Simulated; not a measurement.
# NaGeS4Sr2, r2SCAN: a self-consistent calculation at fixed positions

Program: an electronic-structure code (development build), plane waves with its own PAW datasets. The cell is a known structure type with other elements put in, at an estimated volume. It was generated, and needn't be a real material.

## Input

Lengths are in Å, energies in eV and positions fractional. Keys for the starting density, mixing and convergence are left out.

```yaml
crystal:
  lattice:
    - [-3.517726, 3.517726, 4.185363]
    - [3.517726, -3.517726, 4.185363]
    - [3.517726, 3.517726, -4.185363]
  atoms:
    - { symbol: Na, position: [0.0, 0.0, 0.0] }
    - { symbol: Ge, position: [0.5, 0.5, 0.0] }
    - { symbol: S, position: [0.4654, 0.4654, 0.606] }
    - { symbol: S, position: [0.5346, 0.1406, 0.0] }
    - { symbol: S, position: [0.8594, 0.8594, 0.394] }
    - { symbol: S, position: [0.1406, 0.5346, 0.0] }
    - { symbol: Sr, position: [0.75, 0.25, 0.5] }
    - { symbol: Sr, position: [0.25, 0.75, 0.5] }
kpoints:
  mp_grid: { grid: [4, 4, 4], shift: [0.0, 0.0, 0.0] }
magnetization:
  spin_polarized: false
scf:
  occupations: { method: tetrahedron }
  lower_state_search: "off"
hamiltonian:
  pseudopotentials: { kind: paw }
  xc: r2scan
basis:
  ecutwfc: 500
```

## Result

- Free energy: -16534.2170 eV per cell, -2066.7771 eV per atom (its zero depends on the PAW datasets)
- Valence electrons: 67
- k-points at the start of the run: 13
- Spin: not polarised

Electrons near each atom are the smooth valence density's integral over a sphere (radii in Å: Na 1.40, Ge 1.40, S 1.32, Sr 1.40). The spheres may overlap, only waves up to 11 Å⁻¹ are summed, and the values aren't ionic charges.

| Atom | Electrons |
|---|---|
| Na 1 | 8.10 |
| Ge 2 | 12.92 |
| S 3 | 5.43 |
| S 4 | 5.43 |
| S 5 | 5.43 |
| S 6 | 5.43 |
| Sr 7 | 8.24 |
| Sr 8 | 8.24 |

Long-wave Fourier components of the smooth valence density, as its integral over the cell times exp(-iG·r), in electrons:

| h k l | d, Å | Re | Im |
|---|---|---|---|
| 0 1 0 | 5.386 | -7.50 | 0.00 |
| 0 1 -1 | 5.386 | -7.50 | 0.00 |
| 1 0 0 | 5.386 | -7.50 | 0.00 |
| 1 0 -1 | 5.386 | -7.50 | 0.00 |
| 0 0 1 | 4.975 | 7.32 | 0.00 |
| 1 -1 0 | 4.975 | 7.32 | 0.00 |
| 1 1 -1 | 4.185 | -1.86 | 0.00 |
| 1 -1 1 | 3.518 | 17.5 | 0.00 |
| 1 -1 -1 | 3.518 | 17.5 | 0.00 |
| 0 2 -1 | 3.203 | 26.3 | -9.61 |
| 2 0 -1 | 3.203 | 26.3 | -9.61 |
| 1 1 0 | 3.203 | 26.3 | 9.61 |
| 1 1 -2 | 3.203 | 26.3 | 9.61 |
| 0 1 1 | 2.945 | -1.45 | -5.22 |

This state isn't known to be the ground state.
